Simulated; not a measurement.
# I2C6N2H4, a composed functional: a self-consistent calculation at fixed positions

Program: an electronic-structure code (development build), plane waves with its own PAW datasets. The cell is a known structure type with other elements put in, at an estimated volume, with no exact symmetry. It was generated, and needn't be a real material.

## Input

Lengths are in Å, energies in eV and positions fractional. Keys for the starting density, mixing and convergence are left out.

```yaml
crystal:
  lattice:
    - [4.23029507, 0.0334143, -0.04769278]
    - [-0.3735449, 7.29455371, -0.04466648]
    - [-1.41269983, -3.18940357, 6.95215946]
  atoms:
    - { symbol: I, position: [0.844492, 0.291865, 0.68423] }
    - { symbol: I, position: [0.18982, 0.705215, 0.336995] }
    - { symbol: C, position: [0.951623, 0.436582, 0.533244] }
    - { symbol: C, position: [0.023638, 0.556524, 0.446058] }
    - { symbol: "N", position: [0.627768, 0.092437, 0.897671] }
    - { symbol: "N", position: [0.40099, 0.922862, 0.123956] }
    - { symbol: C, position: [0.611767, 0.892204, 0.848698] }
    - { symbol: C, position: [0.397594, 0.112219, 0.165487] }
    - { symbol: H, position: [0.687806, 0.768356, 0.727999] }
    - { symbol: H, position: [0.320439, 0.216747, 0.26975] }
    - { symbol: C, position: [0.510035, 0.809044, 0.964511] }
    - { symbol: C, position: [0.509828, 0.189605, 0.027947] }
    - { symbol: H, position: [0.503069, 0.658213, 0.910278] }
    - { symbol: H, position: [0.528163, 0.345861, 0.072982] }
kpoints:
  mp_grid: { grid: [5, 3, 3], shift: [0.5, 0.0, 0.0] }
magnetization:
  spin_polarized: false
scf:
  occupations: { method: fermi_dirac }
  lower_state_search: "off"
hamiltonian:
  pseudopotentials: { kind: paw }
  xc: { exchange: { b88: 0.82, pbe: 0.18 }, correlation: lyp }
basis:
  ecutwfc: 420
```

## Result

- Free energy: -17390.5141 eV per cell, -1242.1796 eV per atom (its zero depends on the PAW datasets)
- Energy extrapolated to zero smearing: -17390.5141 eV per cell
- Valence electrons: 72
- k-points at the start of the run: 23
- Spin: not polarised

Electrons near each atom are the smooth valence density's integral over a sphere (radii in Å: I 1.40, C 1.06, N 1.02, H 0.66). The spheres may overlap, only waves up to 11 Å⁻¹ are summed, and the values aren't ionic charges.

| Atom | Electrons |
|---|---|
| I 1 | 15.18 |
| I 2 | 15.39 |
| C 3 | 4.08 |
| C 4 | 4.26 |
| N 5 | 5.75 |
| N 6 | 5.52 |
| C 7 | 4.80 |
| C 8 | 4.87 |
| H 9 | 0.84 |
| H 10 | 1.02 |
| C 11 | 4.88 |
| C 12 | 5.14 |
| H 13 | 1.00 |
| H 14 | 0.95 |

Long-wave Fourier components of the smooth valence density, as the integral over the cell of the density times exp(-iG·r), in electrons:

| h k l | d, Å | Re | Im |
|---|---|---|---|
| 0 0 1 | 6.914 | -1.73 | 0.08 |
| 0 1 0 | 6.614 | 0.52 | -0.61 |
| 0 1 -1 | 6.287 | -1.06 | -1.58 |
| 1 0 0 | 4.111 | -1.25 | 0.40 |
| 0 1 1 | 4.008 | 35.1 | -1.83 |
| 1 0 -1 | 3.961 | 2.74 | 0.07 |
| 0 1 -2 | 3.791 | 21.3 | 3.18 |
| 1 -1 0 | 3.727 | -37.2 | 2.69 |
| 0 2 -1 | 3.642 | 16.5 | 2.15 |
| 1 1 -1 | 3.578 | -21.2 | 0.83 |
| 0 0 2 | 3.457 | -5.22 | 2.66 |
| 1 -1 1 | 3.318 | -4.31 | 0.64 |
| 0 2 0 | 3.307 | -16.2 | -0.65 |
| 1 1 0 | 3.296 | 1.93 | -1.37 |

This state isn't known to be the ground state.
